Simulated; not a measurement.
# Cr2Sn4, PBEsol: a self-consistent calculation at fixed positions

Program: an electronic-structure code (development build), plane waves with its own PAW datasets. The cell is a known structure type with other elements put in, at an estimated volume. It was generated, and needn't be a real material.

## Input

Lengths are in Å, energies in eV and positions fractional. Keys for the starting density, mixing and convergence are left out.

```yaml
crystal:
  lattice:
    - [5.788395, 0.0, 0.0]
    - [0.0, 6.601123, 0.0]
    - [0.0, 0.0, 3.141723]
  atoms:
    - { symbol: Cr, position: [0.0, 0.0, 0.0] }
    - { symbol: Cr, position: [0.5, 0.5, 0.5] }
    - { symbol: Sn, position: [0.1764, 0.3638, 0.0] }
    - { symbol: Sn, position: [0.8236, 0.6362, 0.0] }
    - { symbol: Sn, position: [0.6764, 0.1362, 0.5] }
    - { symbol: Sn, position: [0.3236, 0.8638, 0.5] }
kpoints:
  mp_grid: { grid: [3, 3, 6], shift: [0.5, 0.0, 0.0] }
magnetization:
  spin_polarized: false
scf:
  occupations: { method: fermi_dirac }
  lower_state_search: "off"
hamiltonian:
  pseudopotentials: { kind: paw }
  xc: pbesol
basis:
  ecutwfc: 420
```

## Result

- Free energy: -30493.4870 eV per cell, -5082.2478 eV per atom (its zero depends on the PAW datasets)
- Energy extrapolated to zero smearing: -30493.3071 eV per cell
- Valence electrons: 84
- k-points at the start of the run: 16
- Spin: not polarised

Electrons near each atom are the smooth valence density's integral over a sphere (radii in Å: Cr 1.40, Sn 1.40). The spheres may overlap, only waves up to 11 Å⁻¹ are summed, and the values aren't ionic charges.

| Atom | Electrons |
|---|---|
| Cr 1 | 13.56 |
| Cr 2 | 13.56 |
| Sn 3 | 12.46 |
| Sn 4 | 12.46 |
| Sn 5 | 12.46 |
| Sn 6 | 12.46 |

Long-wave Fourier components of the smooth valence density, as its integral over the cell times exp(-iG·r), in electrons:

| h k l | d, Å | Re | Im |
|---|---|---|---|
| 1 1 0 | 4.352 | 10.6 | 0.00 |
| 1 -1 0 | 4.352 | 10.6 | 0.00 |
| 0 2 0 | 3.301 | 15.0 | 0.00 |
| 2 0 0 | 2.894 | -0.71 | 0.00 |
| 1 2 0 | 2.867 | 27.7 | 0.00 |
| 1 -2 0 | 2.867 | -27.7 | 0.00 |
| 0 1 1 | 2.837 | -2.26 | 0.00 |
| 0 1 -1 | 2.837 | -2.26 | 0.00 |
| 1 0 1 | 2.761 | 31.2 | 0.00 |
| 1 0 -1 | 2.761 | 31.2 | 0.00 |
| 2 1 0 | 2.651 | -17.4 | 0.00 |
| 2 -1 0 | 2.651 | 17.4 | 0.00 |
| 1 1 1 | 2.547 | -18.7 | 0.00 |
| 1 1 -1 | 2.547 | -18.7 | 0.00 |

This state isn't known to be the ground state.
